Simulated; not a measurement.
# P8Mn8Tm4, PBE: a self-consistent calculation at fixed positions

Program: an electronic-structure code (development build), plane waves with its own PAW datasets. The cell is disordered. It was generated, and needn't be a real material.

## Input

Lengths are in Å, energies in eV and positions fractional. Keys for the starting density, mixing and convergence are left out.

```yaml
crystal:
  lattice:
    - [8.223553, 0.155666, -0.700563]
    - [0.817023, 7.237673, -0.170274]
    - [1.426773, 1.262461, 7.063954]
  atoms:
    - { symbol: P, position: [0.101262, 0.205419, 0.153725] }
    - { symbol: P, position: [0.989493, 0.518294, 0.03271] }
    - { symbol: P, position: [0.209319, 0.890742, 0.364858] }
    - { symbol: P, position: [0.876774, 0.884576, 0.387801] }
    - { symbol: P, position: [0.12284, 0.630071, 0.258347] }
    - { symbol: P, position: [0.593237, 0.009523, 0.420428] }
    - { symbol: P, position: [0.378762, 0.685735, 0.085208] }
    - { symbol: P, position: [0.964864, 0.344822, 0.78783] }
    - { symbol: Mn, position: [0.870905, 0.860163, 0.912881] }
    - { symbol: Mn, position: [0.862904, 0.515455, 0.450205] }
    - { symbol: Mn, position: [0.449126, 0.010113, 0.12595] }
    - { symbol: Mn, position: [0.092358, 0.647507, 0.632354] }
    - { symbol: Mn, position: [0.003793, 0.1443, 0.504641] }
    - { symbol: Mn, position: [0.279654, 0.348867, 0.460004] }
    - { symbol: Mn, position: [0.647626, 0.254596, 0.617151] }
    - { symbol: Mn, position: [0.537954, 0.570394, 0.370068] }
    - { symbol: Tm, position: [0.337877, 0.389565, 0.88341] }
    - { symbol: Tm, position: [0.222334, 0.975193, 0.822261] }
    - { symbol: Tm, position: [0.609976, 0.705917, 0.730394] }
    - { symbol: Tm, position: [0.733134, 0.269037, 0.1159] }
kpoints:
  mp_grid: { grid: [3, 3, 3], shift: [0.0, 0.0, 0.5] }
magnetization:
  spin_polarized: false
scf:
  occupations: { method: fermi_dirac, width: 0.0215 }
  lower_state_search: "off"
hamiltonian:
  pseudopotentials: { kind: paw }
  xc: pbe
basis:
  ecutwfc: 420
```

## Result

- Free energy: -88867.0927 eV per cell, -4443.3546 eV per atom (its zero depends on the PAW datasets)
- Energy extrapolated to zero smearing: -88867.0145 eV per cell
- Valence electrons: 252
- k-points at the start of the run: 14
- Spin: not polarised

Electrons near each atom are the smooth valence density's integral over a sphere (radii in Å: P 1.39, Mn 1.40, Tm 1.40). The spheres may overlap, only waves up to 11 Å⁻¹ are summed, and the values aren't ionic charges.

| Atom | Electrons |
|---|---|
| P 1 | 4.37 |
| P 2 | 4.56 |
| P 3 | 4.39 |
| P 4 | 4.31 |
| P 5 | 4.61 |
| P 6 | 4.37 |
| P 7 | 4.50 |
| P 8 | 4.37 |
| Mn 9 | 13.92 |
| Mn 10 | 14.18 |
| Mn 11 | 14.14 |
| Mn 12 | 14.15 |
| Mn 13 | 14.22 |
| Mn 14 | 13.96 |
| Mn 15 | 13.97 |
| Mn 16 | 14.03 |
| Tm 17 | 20.87 |
| Tm 18 | 20.81 |
| Tm 19 | 20.80 |
| Tm 20 | 20.80 |

Long-wave Fourier components of the smooth valence density, as its integral over the cell times exp(-iG·r), in electrons:

| h k l | d, Å | Re | Im |
|---|---|---|---|
| 1 0 0 | 8.145 | -7.17 | -1.28 |
| 0 0 1 | 7.176 | -8.95 | 25.1 |
| 0 1 0 | 7.131 | -14.9 | -13.8 |
| 1 1 0 | 5.700 | 8.15 | -6.41 |
| 1 0 1 | 5.658 | 0.67 | -4.28 |
| 0 1 1 | 5.512 | 5.14 | 1.37 |
| 1 0 -1 | 5.147 | -30.6 | -13.3 |
| 1 -1 0 | 5.083 | 10.9 | -11.5 |
| 1 1 1 | 4.953 | -3.11 | 4.77 |
| 0 1 -1 | 4.701 | 47.5 | -4.22 |
| 1 -1 -1 | 4.256 | -11.1 | -36.2 |
| 1 1 -1 | 4.096 | 4.50 | 17.1 |
| 2 0 0 | 4.072 | -14.3 | -7.14 |
| 1 -1 1 | 4.048 | -2.69 | 22.9 |

This state isn't known to be the ground state.
